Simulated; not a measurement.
# C2B4Li4, PBE: a self-consistent calculation at fixed positions

Program: an electronic-structure code (development build), plane waves with its own PAW datasets. The cell is strained, with displaced atoms. It was generated, and needn't be a real material.

## Input

Lengths are in Å, energies in eV and positions fractional. Keys for the starting density, mixing and convergence are left out.

```yaml
crystal:
  lattice:
    - [4.02172, -0.004878, 0.035846]
    - [-0.004878, 4.22328, -0.055016]
    - [0.061539, -0.09445, 7.109056]
  atoms:
    - { symbol: C, position: [0.984274, 0.514562, 0.218038] }
    - { symbol: C, position: [0.486534, 0.999544, 0.787028] }
    - { symbol: B, position: [0.244654, 0.519405, 0.054732] }
    - { symbol: B, position: [0.498657, 0.732104, 0.947499] }
    - { symbol: B, position: [0.763984, 0.508316, 0.055466] }
    - { symbol: B, position: [0.502424, 0.256861, 0.948305] }
    - { symbol: Li, position: [0.008852, 0.018273, 0.497809] }
    - { symbol: Li, position: [0.475647, 0.495519, 0.502007] }
    - { symbol: Li, position: [0.494226, 0.014602, 0.20708] }
    - { symbol: Li, position: [0.001704, 0.504946, 0.788258] }
kpoints:
  mp_grid: { grid: [5, 4, 3], shift: [0.0, 0.5, 0.5] }
magnetization:
  spin_polarized: false
scf:
  occupations: { method: fermi_dirac, width: 0.0118 }
  lower_state_search: "off"
hamiltonian:
  pseudopotentials: { kind: paw }
  xc: pbe
basis:
  ecutwfc: 420
```

## Result

- Free energy: -1939.7564 eV per cell, -193.9756 eV per atom (its zero depends on the PAW datasets)
- Energy extrapolated to zero smearing: -1939.7559 eV per cell
- Valence electrons: 32
- k-points at the start of the run: 30
- Spin: not polarised

Electrons near each atom are the smooth valence density's integral over a sphere (radii in Å: C 1.06, B 1.15, Li 1.40). The spheres may overlap, only waves up to 11 Å⁻¹ are summed, and the values aren't ionic charges.

| Atom | Electrons |
|---|---|
| C 1 | 3.94 |
| C 2 | 3.76 |
| B 3 | 3.69 |
| B 4 | 3.57 |
| B 5 | 3.76 |
| B 6 | 3.49 |
| Li 7 | 2.46 |
| Li 8 | 2.40 |
| Li 9 | 2.84 |
| Li 10 | 2.92 |

Long-wave Fourier components of the smooth valence density, as its integral over the cell times exp(-iG·r), in electrons:

| h k l | d, Å | Re | Im |
|---|---|---|---|
| 0 0 1 | 7.106 | 7.67 | -0.11 |
| 0 1 0 | 4.222 | -4.35 | 0.22 |
| 1 0 0 | 4.021 | -3.59 | -0.48 |
| 0 1 -1 | 3.672 | -3.67 | -2.17 |
| 0 1 1 | 3.589 | -3.37 | 3.31 |
| 0 0 2 | 3.553 | 0.88 | -0.04 |
| 1 0 1 | 3.526 | -2.80 | -2.38 |
| 1 0 -1 | 3.474 | -3.67 | 3.08 |
| 1 -1 0 | 2.915 | -4.64 | -0.57 |
| 1 1 0 | 2.909 | -4.44 | -0.03 |
| 0 1 -2 | 2.755 | -2.03 | -1.45 |
| 1 -1 1 | 2.727 | -5.60 | -0.41 |
| 1 1 -1 | 2.697 | -5.05 | -0.12 |
| 1 1 1 | 2.687 | -4.70 | 0.09 |

This state isn't known to be the ground state.
